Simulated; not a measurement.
# LuCl5, r2SCAN: a self-consistent calculation at fixed positions

Program: an electronic-structure code (development build), plane waves with its own PAW datasets. The system is an isolated atom, molecule or cluster in a periodic box.

## Input

Lengths are in Å, energies in eV and positions fractional. Keys for the starting density, mixing and convergence are left out.

```yaml
crystal:
  lattice:
    - [13.859342, 0.0, 0.0]
    - [0.0, 13.859342, 0.0]
    - [0.0, 0.0, 13.859342]
  atoms:
    - { symbol: Lu, position: [0.5, 0.5, 0.5] }
    - { symbol: Cl, position: [0.712202313, 0.5, 0.5] }
    - { symbol: Cl, position: [0.393898844, 0.683772594, 0.5] }
    - { symbol: Cl, position: [0.393898844, 0.316227406, 0.5] }
    - { symbol: Cl, position: [0.5, 0.5, 0.712202313] }
    - { symbol: Cl, position: [0.5, 0.5, 0.287797687] }
kpoints:
  mp_grid: { grid: [1, 1, 1], shift: [0.0, 0.0, 0.0] }
magnetization:
  spin_polarized: false
scf:
  occupations: { method: fermi_dirac }
  lower_state_search: "off"
hamiltonian:
  pseudopotentials: { kind: paw }
  xc: r2scan
basis:
  ecutwfc: 500
```

## Result

- Free energy: -20165.5995 eV per cell, -3360.9332 eV per atom (its zero depends on the PAW datasets)
- Energy extrapolated to zero smearing: -20165.3257 eV per cell
- Valence electrons: 60
- k-points at the start of the run: 1
- Spin: not polarised

Electrons near each atom are the smooth valence density's integral over a sphere (radii in Å: Lu 1.40, Cl 1.28). The spheres may overlap, only waves up to 11 Å⁻¹ are summed, and the values aren't ionic charges.

| Atom | Electrons |
|---|---|
| Lu 1 | 22.37 |
| Cl 2 | 6.01 |
| Cl 3 | 6.01 |
| Cl 4 | 6.01 |
| Cl 5 | 6.00 |
| Cl 6 | 6.00 |

Long-wave Fourier components of the smooth valence density, as its integral over the cell times exp(-iG·r), in electrons:

| h k l | d, Å | Re | Im |
|---|---|---|---|
| 0 0 1 | 13.859 | -47.7 | 0.00 |
| 0 1 0 | 13.859 | -50.0 | 0.00 |
| 1 0 0 | 13.859 | -50.0 | -1.82 |
| 0 1 1 | 9.800 | 38.4 | 0.00 |
| 0 1 -1 | 9.800 | 38.4 | 0.00 |
| 1 0 1 | 9.800 | 38.4 | 1.76 |
| 1 0 -1 | 9.800 | 38.4 | 1.76 |
| 1 1 0 | 9.800 | 42.4 | -3.14 |
| 1 -1 0 | 9.800 | 42.4 | -3.14 |
| 1 1 1 | 8.002 | -31.4 | 3.03 |
| 1 1 -1 | 8.002 | -31.4 | 3.03 |
| 1 -1 1 | 8.002 | -31.4 | 3.03 |
| 1 -1 -1 | 8.002 | -31.4 | 3.03 |
| 0 0 2 | 6.930 | 29.8 | 0.00 |

This state isn't known to be the ground state.
